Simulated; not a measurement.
# Sr2V2O6, r2SCAN: a self-consistent calculation at fixed positions

Program: an electronic-structure code (development build), plane waves with its own PAW datasets. The cell is a known structure type with other elements put in, at an estimated volume. It was generated, and needn't be a real material.

## Input

Lengths are in Å, energies in eV and positions fractional. Keys for the starting density, mixing and convergence are left out.

```yaml
crystal:
  lattice:
    - [3.862747, 0.0, 3.862747]
    - [0.0, 3.862747, 0.0]
    - [3.862747, 0.0, -3.862747]
  atoms:
    - { symbol: Sr, position: [0.0, 0.0, 0.0] }
    - { symbol: Sr, position: [0.5, 0.0, 0.5] }
    - { symbol: V, position: [0.0, 0.5, 0.5], spin: 2.0 }
    - { symbol: V, position: [0.5, 0.5, 0.0], spin: 2.0 }
    - { symbol: O, position: [0.25, 0.5, 0.25] }
    - { symbol: O, position: [0.75, 0.5, 0.75] }
    - { symbol: O, position: [0.25, 0.5, 0.75] }
    - { symbol: O, position: [0.75, 0.5, 0.25] }
    - { symbol: O, position: [0.0, 0.0, 0.5] }
    - { symbol: O, position: [0.5, 0.0, 0.0] }
kpoints:
  mp_grid: { grid: [4, 5, 4], shift: [0.0, 0.0, 0.0] }
magnetization:
  spin_polarized: true
scf:
  occupations: { method: fermi_dirac }
hamiltonian:
  pseudopotentials: { kind: paw }
  xc: r2scan
basis:
  ecutwfc: 500
```

## Result

- Free energy: -16370.6881 eV per cell, -1637.0688 eV per atom (its zero depends on the PAW datasets)
- Energy extrapolated to zero smearing: -16370.6460 eV per cell
- Valence electrons: 82
- k-points at the start of the run: 18
- Spin: collinear
- Total spin moment of the cell: about 2.0 μB

Electrons near each atom are the smooth valence density's integral over a sphere (radii in Å: Sr 1.40, V 1.40, O 0.95). The spheres may overlap, only waves up to 11 Å⁻¹ are summed, and the values aren't ionic charges. The spin moments are the program's own, from other spheres that don't overlap.

| Atom | Electrons | Spin moment, μB |
|---|---|---|
| Sr 1 | 8.06 | 0.00 |
| Sr 2 | 8.06 | 0.00 |
| V 3 | 13.35 | 0.82 |
| V 4 | 13.35 | 0.82 |
| O 5 | 5.77 | -0.03 |
| O 6 | 5.77 | -0.03 |
| O 7 | 5.77 | -0.03 |
| O 8 | 5.77 | -0.03 |
| O 9 | 5.76 | -0.03 |
| O 10 | 5.76 | -0.03 |

Long-wave Fourier components of the smooth valence density, as its integral over the cell times exp(-iG·r), in electrons:

| h k l | d, Å | Re | Im |
|---|---|---|---|
| 0 1 0 | 3.863 | -17.3 | 0.00 |
| 1 0 1 | 3.863 | -17.3 | 0.00 |
| 1 0 -1 | 3.863 | -17.3 | 0.00 |
| 0 0 2 | 2.731 | 14.9 | 0.00 |
| 1 1 1 | 2.731 | 14.9 | 0.00 |
| 1 1 -1 | 2.731 | 14.9 | 0.00 |
| 1 -1 1 | 2.731 | 14.9 | 0.00 |
| 1 -1 -1 | 2.731 | 14.9 | 0.00 |
| 2 0 0 | 2.731 | 14.9 | 0.00 |
| 0 1 2 | 2.230 | 14.2 | 0.00 |
| 0 1 -2 | 2.230 | 14.2 | 0.00 |
| 2 1 0 | 2.230 | 14.2 | 0.00 |
| 2 -1 0 | 2.230 | 14.2 | 0.00 |
| 0 2 0 | 1.931 | 32.3 | 0.00 |

This state isn't known to be the ground state.
